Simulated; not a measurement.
# Sm2Sn2Sb3As, LDA +U: a self-consistent calculation at fixed positions

Program: an electronic-structure code (development build), plane waves with its own PAW datasets. The cell is a crystal's, with a point defect. It was generated, and needn't be a real material.

## Input

Lengths are in Å, energies in eV and positions fractional. Keys for the starting density, mixing and convergence are left out.

```yaml
crystal:
  lattice:
    - [4.377434, 0.06303, -0.018639]
    - [2.027122, -11.498293, 0.018314]
    - [0.018739, 0.010837, -4.296166]
  atoms:
    - { symbol: Sm, position: [0.1355, 0.726506, 0.740749], spin: 5.0 }
    - { symbol: Sm, position: [0.891434, 0.27927, 0.251514], spin: -5.0 }
    - { symbol: Sn, position: [0.156514, 0.006152, 0.999827] }
    - { symbol: Sn, position: [0.857441, 0.993584, 0.499157] }
    - { symbol: Sb, position: [0.417012, 0.188435, 0.733237] }
    - { symbol: Sb, position: [0.588796, 0.821137, 0.251949] }
    - { symbol: As, position: [0.735816, 0.497137, 0.744836] }
    - { symbol: Sb, position: [0.243612, 0.513333, 0.285613] }
kpoints:
  mp_grid: { grid: [4, 2, 4], shift: [0.5, 0.5, 0.5] }
magnetization:
  spin_polarized: true
scf:
  occupations: { method: fermi_dirac }
hamiltonian:
  pseudopotentials: { kind: paw }
  xc: lda
  hubbard: { projectors: atomic, sites: [{ species: Sm, l: f, u_eff: 5.01 }] }
basis:
  ecutwfc: 420
```

## Result

- Free energy: -51638.7362 eV per cell, -6454.8420 eV per atom (its zero depends on the PAW datasets)
- Energy extrapolated to zero smearing: -51638.7141 eV per cell
- Valence electrons: 120
- k-points at the start of the run: 16
- Spin: collinear
- Total spin moment of the cell: about 0.0 μB

Electrons near each atom are the smooth valence density's integral over a sphere (radii in Å: Sm 1.40, Sn 1.40, Sb 1.40, As 1.40). The spheres may overlap, only waves up to 11 Å⁻¹ are summed, and the values aren't ionic charges. The spin moments are the program's own, from other spheres that don't overlap.

| Atom | Electrons | Spin moment, μB |
|---|---|---|
| Sm 1 | 13.86 | 5.84 |
| Sm 2 | 13.84 | -5.85 |
| Sn 3 | 12.56 | 0.00 |
| Sn 4 | 12.58 | 0.00 |
| Sb 5 | 13.23 | 0.01 |
| Sb 6 | 13.27 | -0.01 |
| As 7 | 13.84 | 0.00 |
| Sb 8 | 13.05 | 0.00 |

Long-wave Fourier components of the smooth valence density, as its integral over the cell times exp(-iG·r), in electrons:

| h k l | d, Å | Re | Im |
|---|---|---|---|
| 0 1 0 | 11.526 | 4.46 | 0.70 |
| 0 2 0 | 5.763 | 7.22 | 0.32 |
| 1 0 0 | 4.322 | 8.78 | -0.81 |
| 0 0 1 | 4.296 | -5.01 | 0.99 |
| 1 1 0 | 4.277 | 7.83 | -1.72 |
| 0 1 -1 | 4.032 | 3.24 | 0.89 |
| 0 1 1 | 4.019 | 1.59 | -2.07 |
| 1 -1 0 | 3.850 | -2.95 | -0.38 |
| 0 3 0 | 3.842 | -12.2 | 3.31 |
| 1 2 0 | 3.757 | -7.56 | 2.55 |
| 0 2 -1 | 3.452 | -20.1 | -0.64 |
| 0 2 1 | 3.437 | 17.9 | 0.05 |
| 1 -2 0 | 3.220 | 22.1 | 1.98 |
| 1 3 0 | 3.130 | 24.7 | -2.87 |

This state isn't known to be the ground state. An open f shell has many self-consistent states, and a run often ends in a higher one.
